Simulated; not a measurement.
# CrC6K2Na, r2SCAN: a self-consistent calculation at fixed positions

Program: an electronic-structure code (development build), plane waves with its own PAW datasets. The cell is a known structure type with other elements put in, at an estimated volume. It was generated, and needn't be a real material.

## Input

Lengths are in Å, energies in eV and positions fractional. Keys for the starting density, mixing and convergence are left out.

```yaml
crystal:
  lattice:
    - [0.0, 3.909704, 3.909704]
    - [3.909704, 0.0, 3.909704]
    - [3.909704, 3.909704, 0.0]
  atoms:
    - { symbol: Cr, position: [0.0, 0.0, 0.0] }
    - { symbol: C, position: [0.7707, 0.2293, 0.2293] }
    - { symbol: C, position: [0.2293, 0.7707, 0.2293] }
    - { symbol: C, position: [0.2293, 0.7707, 0.7707] }
    - { symbol: C, position: [0.7707, 0.2293, 0.7707] }
    - { symbol: C, position: [0.2293, 0.2293, 0.7707] }
    - { symbol: C, position: [0.7707, 0.7707, 0.2293] }
    - { symbol: K, position: [0.25, 0.25, 0.25] }
    - { symbol: K, position: [0.75, 0.75, 0.75] }
    - { symbol: Na, position: [0.5, 0.5, 0.5] }
kpoints:
  mp_grid: { grid: [4, 4, 4], shift: [0.0, 0.0, 0.0] }
magnetization:
  spin_polarized: false
scf:
  occupations: { method: fermi_dirac }
  lower_state_search: "off"
hamiltonian:
  pseudopotentials: { kind: paw }
  xc: r2scan
basis:
  ecutwfc: 500
```

## Result

- Free energy: -9441.4090 eV per cell, -944.1409 eV per atom (its zero depends on the PAW datasets)
- Energy extrapolated to zero smearing: -9441.3311 eV per cell
- Valence electrons: 65
- k-points at the start of the run: 8
- Spin: not polarised

Electrons near each atom are the smooth valence density's integral over a sphere (radii in Å: Cr 1.40, C 1.06, K 1.40, Na 1.40). The spheres may overlap, only waves up to 11 Å⁻¹ are summed, and the values aren't ionic charges.

| Atom | Electrons |
|---|---|
| Cr 1 | 16.30 |
| C 2 | 3.50 |
| C 3 | 3.50 |
| C 4 | 3.50 |
| C 5 | 3.50 |
| C 6 | 3.50 |
| C 7 | 3.50 |
| K 8 | 8.06 |
| K 9 | 8.06 |
| Na 10 | 9.49 |

Long-wave Fourier components of the smooth valence density, as its integral over the cell times exp(-iG·r), in electrons:

| h k l | d, Å | Re | Im |
|---|---|---|---|
| 0 1 0 | 4.514 | 6.10 | 0.00 |
| 1 0 0 | 4.514 | 6.10 | 0.00 |
| 0 0 1 | 4.514 | 6.10 | 0.00 |
| 1 1 1 | 4.514 | 6.10 | 0.00 |
| 1 1 0 | 3.910 | 11.9 | 0.00 |
| 0 1 1 | 3.910 | 11.9 | 0.00 |
| 1 0 1 | 3.910 | 11.9 | 0.00 |
| 1 -1 0 | 2.765 | 20.9 | 0.00 |
| 0 1 -1 | 2.765 | 20.9 | 0.00 |
| 1 0 -1 | 2.765 | 20.9 | 0.00 |
| 1 2 1 | 2.765 | 20.9 | 0.00 |
| 2 1 1 | 2.765 | 20.9 | 0.00 |
| 1 1 2 | 2.765 | 20.9 | 0.00 |
| 0 2 1 | 2.358 | 1.45 | 0.00 |

This state isn't known to be the ground state.
